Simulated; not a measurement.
# Hf, HSE06: a self-consistent calculation at fixed positions

Program: an electronic-structure code (development build), plane waves with its own PAW datasets. The system is an isolated atom, molecule or cluster in a periodic box.

## Input

Lengths are in Å, energies in eV and positions fractional. Keys for the starting density, mixing and convergence are left out.

```yaml
crystal:
  lattice:
    - [10.907538, 0.0, 0.0]
    - [0.0, 11.162002, 0.0]
    - [0.0, 0.0, 11.521382]
  atoms:
    - { symbol: Hf, position: [0.5, 0.5, 0.5], spin: 2.0 }
kpoints:
  mp_grid: { grid: [1, 1, 1], shift: [0, 0, 0] }
magnetization:
  spin_polarized: true
scf:
  occupations: { method: fermi_dirac }
hamiltonian:
  pseudopotentials: { kind: paw }
  xc: hse06
basis:
  ecutwfc: 420
```

## Result

- Free energy: -15715.4772 eV per cell, -15715.4772 eV per atom (its zero depends on the PAW datasets)
- Energy extrapolated to zero smearing: -15715.4772 eV per cell
- Valence electrons: 26
- k-points at the start of the run: 1
- Spin: collinear
- Total spin moment of the cell: about 2.0 μB

Electrons near each atom are the smooth valence density's integral over a sphere (radii in Å: Hf 1.40). The spheres may overlap, only waves up to 11 Å⁻¹ are summed, and the values aren't ionic charges. The spin moments are the program's own, from other spheres that don't overlap.

| Atom | Electrons | Spin moment, μB |
|---|---|---|
| Hf 1 | 23.70 | 2.00 |

Long-wave Fourier components of the smooth valence density, as its integral over the cell times exp(-iG·r), in electrons:

| h k l | d, Å | Re | Im |
|---|---|---|---|
| 0 0 1 | 11.521 | -25.1 | 0.00 |
| 0 1 0 | 11.162 | -25.0 | 0.00 |
| 1 0 0 | 10.908 | -25.0 | 0.00 |
| 0 1 1 | 8.017 | 24.1 | 0.00 |
| 0 1 -1 | 8.017 | 24.1 | 0.00 |
| 1 0 1 | 7.921 | 24.1 | 0.00 |
| 1 0 -1 | 7.921 | 24.1 | 0.00 |
| 1 1 0 | 7.801 | 24.1 | 0.00 |
| 1 -1 0 | 7.801 | 24.1 | 0.00 |
| 1 1 1 | 6.460 | -23.3 | 0.00 |
| 1 1 -1 | 6.460 | -23.3 | 0.00 |
| 1 -1 1 | 6.460 | -23.3 | 0.00 |
| 1 -1 -1 | 6.460 | -23.3 | 0.00 |
| 0 0 2 | 5.761 | 22.7 | 0.00 |

This state isn't known to be the ground state.
